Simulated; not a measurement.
# YbBr, PBE: a self-consistent calculation at fixed positions

Program: an electronic-structure code (development build), plane waves with its own PAW datasets. The system is an isolated atom, molecule or cluster in a periodic box.

## Input

Lengths are in Å, energies in eV and positions fractional. Keys for the starting density, mixing and convergence are left out.

```yaml
crystal:
  lattice:
    - [6.754445, 0.0, 0.0]
    - [0.0, 8.436491, 0.0]
    - [0.0, 0.0, 12.135073]
  atoms:
    - { symbol: Yb, position: [0.236423, 0.42945, 0.043567] }
    - { symbol: Br, position: [0.193627, 0.371348, 0.773126] }
kpoints:
  mp_grid: { grid: [1, 1, 1], shift: [0.0, 0.0, 0.0] }
magnetization:
  spin_polarized: false
scf:
  occupations: { method: fermi_dirac }
  lower_state_search: "off"
hamiltonian:
  pseudopotentials: { kind: paw }
  xc: pbe
basis:
  ecutwfc: 420
```

## Result

- Free energy: -16577.7753 eV per cell, -8288.8877 eV per atom (its zero depends on the PAW datasets)
- Energy extrapolated to zero smearing: -16577.6803 eV per cell
- Valence electrons: 31
- k-points at the start of the run: 1
- Spin: not polarised

Electrons near each atom are the smooth valence density's integral over a sphere (radii in Å: Yb 1.40, Br 1.40). The spheres may overlap, only waves up to 11 Å⁻¹ are summed, and the values aren't ionic charges.

| Atom | Electrons |
|---|---|
| Yb 1 | 21.86 |
| Br 2 | 5.96 |

Long-wave Fourier components of the smooth valence density, as its integral over the cell times exp(-iG·r), in electrons:

| h k l | d, Å | Re | Im |
|---|---|---|---|
| 0 0 1 | 12.135 | 23.0 | 0.80 |
| 0 1 0 | 8.437 | -24.6 | -14.3 |
| 0 1 1 | 6.927 | -17.5 | -8.58 |
| 0 1 -1 | 6.927 | -21.4 | -10.6 |
| 1 0 0 | 6.754 | 3.96 | -27.1 |
| 0 0 2 | 6.067 | 12.3 | -9.20 |
| 1 0 1 | 5.902 | 1.79 | -19.4 |
| 1 0 -1 | 5.902 | 2.28 | -22.4 |
| 1 1 0 | 5.273 | -15.3 | 19.8 |
| 1 -1 0 | 5.273 | 9.54 | 24.0 |
| 0 1 2 | 4.926 | -15.4 | 4.62 |
| 0 1 -2 | 4.926 | -8.72 | -12.2 |
| 1 1 1 | 4.836 | -7.80 | 15.0 |
| 1 1 -1 | 4.836 | -13.1 | 18.9 |

This state isn't known to be the ground state.
